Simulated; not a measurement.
# Cs3AlF6, PBE: a self-consistent calculation at fixed positions

Program: an electronic-structure code (development build), plane waves with its own PAW datasets. The cell is a slab in vacuum. It was generated, and needn't be a real material.

## Input

Lengths are in Å, energies in eV and positions fractional. Keys for the starting density, mixing and convergence are left out.

```yaml
crystal:
  lattice:
    - [6.861624, 0.0, 0.0]
    - [3.40847, 5.86197, 0.0]
    - [0.0, 0.0, 13.476694]
  atoms:
    - { symbol: Cs, position: [0.462483, 0.461496, 0.253439] }
    - { symbol: Cs, position: [0.817209, 0.794673, 0.077891] }
    - { symbol: Cs, position: [0.118417, 0.174161, 0.177172] }
    - { symbol: Al, position: [0.819266, 0.805538, 0.357995] }
    - { symbol: F, position: [0.323165, 0.346518, 0.023177] }
    - { symbol: F, position: [0.712947, 0.343355, 0.034361] }
    - { symbol: F, position: [0.939584, 0.918072, 0.306721] }
    - { symbol: F, position: [0.537588, 0.905176, 0.287709] }
    - { symbol: F, position: [0.958521, 0.508194, 0.29895] }
    - { symbol: F, position: [0.329294, 0.732862, 0.057788] }
kpoints:
  mp_grid: { grid: [3, 3, 1], shift: [0.0, 0.0, 0.0] }
magnetization:
  spin_polarized: false
scf:
  occupations: { method: fermi_dirac }
  lower_state_search: "off"
hamiltonian:
  pseudopotentials: { kind: paw }
  xc: pbe
basis:
  ecutwfc: 420
```

## Result

- Free energy: -22404.0706 eV per cell, -2240.4071 eV per atom (its zero depends on the PAW datasets)
- Energy extrapolated to zero smearing: -22403.8800 eV per cell
- Valence electrons: 72
- k-points at the start of the run: 5
- Spin: not polarised

Electrons near each atom are the smooth valence density's integral over a sphere (radii in Å: Cs 1.40, Al 1.40, F 0.96). The spheres may overlap, only waves up to 11 Å⁻¹ are summed, and the values aren't ionic charges.

| Atom | Electrons |
|---|---|
| Cs 1 | 6.67 |
| Cs 2 | 6.67 |
| Cs 3 | 6.72 |
| Al 4 | 3.82 |
| F 5 | 6.51 |
| F 6 | 6.52 |
| F 7 | 6.81 |
| F 8 | 6.68 |
| F 9 | 6.70 |
| F 10 | 6.54 |

Long-wave Fourier components of the smooth valence density, as its integral over the cell times exp(-iG·r), in electrons:

| h k l | d, Å | Re | Im |
|---|---|---|---|
| 0 0 1 | 13.477 | 23.7 | -46.6 |
| 0 0 2 | 6.738 | -6.40 | -6.96 |
| 1 0 0 | 5.932 | 0.17 | 1.75 |
| 1 1 0 | 5.912 | -1.41 | 4.40 |
| 0 1 0 | 5.862 | -4.59 | 3.32 |
| 1 0 1 | 5.429 | -3.73 | -8.19 |
| 1 0 -1 | 5.429 | -8.57 | -1.15 |
| 1 1 1 | 5.414 | 7.42 | 4.85 |
| 1 1 -1 | 5.414 | 5.76 | -4.01 |
| 0 1 1 | 5.375 | -1.97 | -5.62 |
| 0 1 -1 | 5.375 | -11.8 | -4.29 |
| 0 0 3 | 4.492 | 25.6 | 0.03 |
| 1 0 2 | 4.452 | -12.3 | 0.75 |
| 1 0 -2 | 4.452 | -0.82 | -6.17 |

This state isn't known to be the ground state.
